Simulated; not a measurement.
# Sm2Br4, PBE: a self-consistent calculation at fixed positions

Program: an electronic-structure code (development build), plane waves with its own PAW datasets. The cell is a known structure type with other elements put in, at an estimated volume. It was generated, and needn't be a real material.

## Input

Lengths are in Å, energies in eV and positions fractional. Keys for the starting density, mixing and convergence are left out.

```yaml
crystal:
  lattice:
    - [0.0, 0.0, 6.491247]
    - [5.363516, -3.327166, 3.245624]
    - [5.363516, 3.327166, -3.245624]
  atoms:
    - { symbol: Sm, position: [0.25, 0.0, 0.0] }
    - { symbol: Sm, position: [0.75, 0.0, 0.0] }
    - { symbol: Br, position: [0.21163, 0.91179, 0.33505] }
    - { symbol: Br, position: [0.78837, 0.08821, 0.66495] }
    - { symbol: Br, position: [0.28837, 0.33505, 0.91179] }
    - { symbol: Br, position: [0.71163, 0.66495, 0.08821] }
kpoints:
  mp_grid: { grid: [4, 3, 3], shift: [0.0, 0.0, 0.0] }
magnetization:
  spin_polarized: false
scf:
  occupations: { method: fermi_dirac }
  lower_state_search: "off"
hamiltonian:
  pseudopotentials: { kind: paw }
  xc: pbe
basis:
  ecutwfc: 420
```

## Result

- Free energy: -27618.9462 eV per cell, -4603.1577 eV per atom (its zero depends on the PAW datasets)
- Energy extrapolated to zero smearing: -27618.2473 eV per cell
- Valence electrons: 60
- k-points at the start of the run: 14
- Spin: not polarised

Electrons near each atom are the smooth valence density's integral over a sphere (radii in Å: Sm 1.40, Br 1.40). The spheres may overlap, only waves up to 11 Å⁻¹ are summed, and the values aren't ionic charges.

| Atom | Electrons |
|---|---|
| Sm 1 | 14.21 |
| Sm 2 | 14.21 |
| Br 3 | 6.32 |
| Br 4 | 6.32 |
| Br 5 | 6.32 |
| Br 6 | 6.32 |

Long-wave Fourier components of the smooth valence density, as its integral over the cell times exp(-iG·r), in electrons:

| h k l | d, Å | Re | Im |
|---|---|---|---|
| 0 0 1 | 5.655 | 29.8 | 0.00 |
| 0 1 0 | 5.655 | 29.8 | 0.00 |
| 0 1 1 | 5.364 | 26.0 | 0.00 |
| 1 0 -2 | 3.512 | -14.4 | 0.00 |
| 1 2 0 | 3.512 | 14.4 | 0.00 |
| 1 1 1 | 3.512 | -14.4 | 0.00 |
| 1 -1 -1 | 3.512 | 14.4 | 0.00 |
| 0 1 -1 | 3.327 | 7.47 | 0.00 |
| 2 1 -1 | 3.246 | -5.37 | 0.00 |
| 0 1 2 | 3.150 | 16.6 | 0.00 |
| 0 2 1 | 3.150 | 16.6 | 0.00 |
| 1 0 1 | 2.854 | -3.58 | 0.00 |
| 1 1 -2 | 2.854 | -3.58 | 0.00 |
| 1 2 -1 | 2.854 | 3.58 | 0.00 |

This state isn't known to be the ground state.
